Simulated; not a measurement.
# Ga3NiF, r2SCAN: a self-consistent calculation at fixed positions

Program: an electronic-structure code (development build), plane waves with its own PAW datasets. The cell is a known structure type with other elements put in, at an estimated volume. It was generated, and needn't be a real material.

## Input

Lengths are in Å, energies in eV and positions fractional. Keys for the starting density, mixing and convergence are left out.

```yaml
crystal:
  lattice:
    - [0.0, 4.0094434, 0.0]
    - [4.0094434, 0.0, 0.0]
    - [2.0047212, 2.0047212, -4.6015547]
  atoms:
    - { symbol: Ga, position: [0.75, 0.25, 0.5] }
    - { symbol: Ga, position: [0.25, 0.75, 0.5] }
    - { symbol: Ga, position: [0.429, 0.429, 0.142] }
    - { symbol: Ni, position: [0.659, 0.659, 0.682] }
    - { symbol: F, position: [0.0, 0.0, 0.0] }
kpoints:
  mp_grid: { grid: [5, 5, 4], shift: [0.5, 0.5, 0.5] }
magnetization:
  spin_polarized: false
scf:
  occupations: { method: fermi_dirac }
  lower_state_search: "off"
hamiltonian:
  pseudopotentials: { kind: paw }
  xc: r2scan
basis:
  ecutwfc: 500
```

## Result

- Free energy: -18023.5838 eV per cell, -3604.7168 eV per atom (its zero depends on the PAW datasets)
- Energy extrapolated to zero smearing: -18023.5470 eV per cell
- Valence electrons: 64
- k-points at the start of the run: 30
- Spin: not polarised

Electrons near each atom are the smooth valence density's integral over a sphere (radii in Å: Ga 1.40, Ni 1.38, F 0.96). The spheres may overlap, only waves up to 11 Å⁻¹ are summed, and the values aren't ionic charges.

| Atom | Electrons |
|---|---|
| Ga 1 | 12.36 |
| Ga 2 | 12.36 |
| Ga 3 | 12.24 |
| Ni 4 | 18.49 |
| F 5 | 6.62 |

Long-wave Fourier components of the smooth valence density, as its integral over the cell times exp(-iG·r), in electrons:

| h k l | d, Å | Re | Im |
|---|---|---|---|
| 0 0 1 | 4.602 | -15.1 | 6.06 |
| 0 1 0 | 3.676 | -11.0 | 8.21 |
| 0 1 1 | 3.676 | -11.0 | -8.21 |
| 1 0 0 | 3.676 | -11.0 | 8.21 |
| 1 0 1 | 3.676 | -11.0 | -8.21 |
| 1 1 1 | 2.835 | 9.99 | 0.00 |
| 1 -1 0 | 2.835 | 9.99 | 0.00 |
| 0 1 2 | 2.436 | 15.1 | 6.02 |
| 1 0 2 | 2.436 | 15.1 | 6.02 |
| 0 1 -1 | 2.436 | 15.1 | -6.02 |
| 1 0 -1 | 2.436 | 15.1 | -6.02 |
| 1 1 2 | 2.414 | 20.7 | 4.77 |
| 1 -1 1 | 2.414 | 20.7 | 4.77 |
| 1 -1 -1 | 2.414 | 20.7 | -4.77 |

This state isn't known to be the ground state.
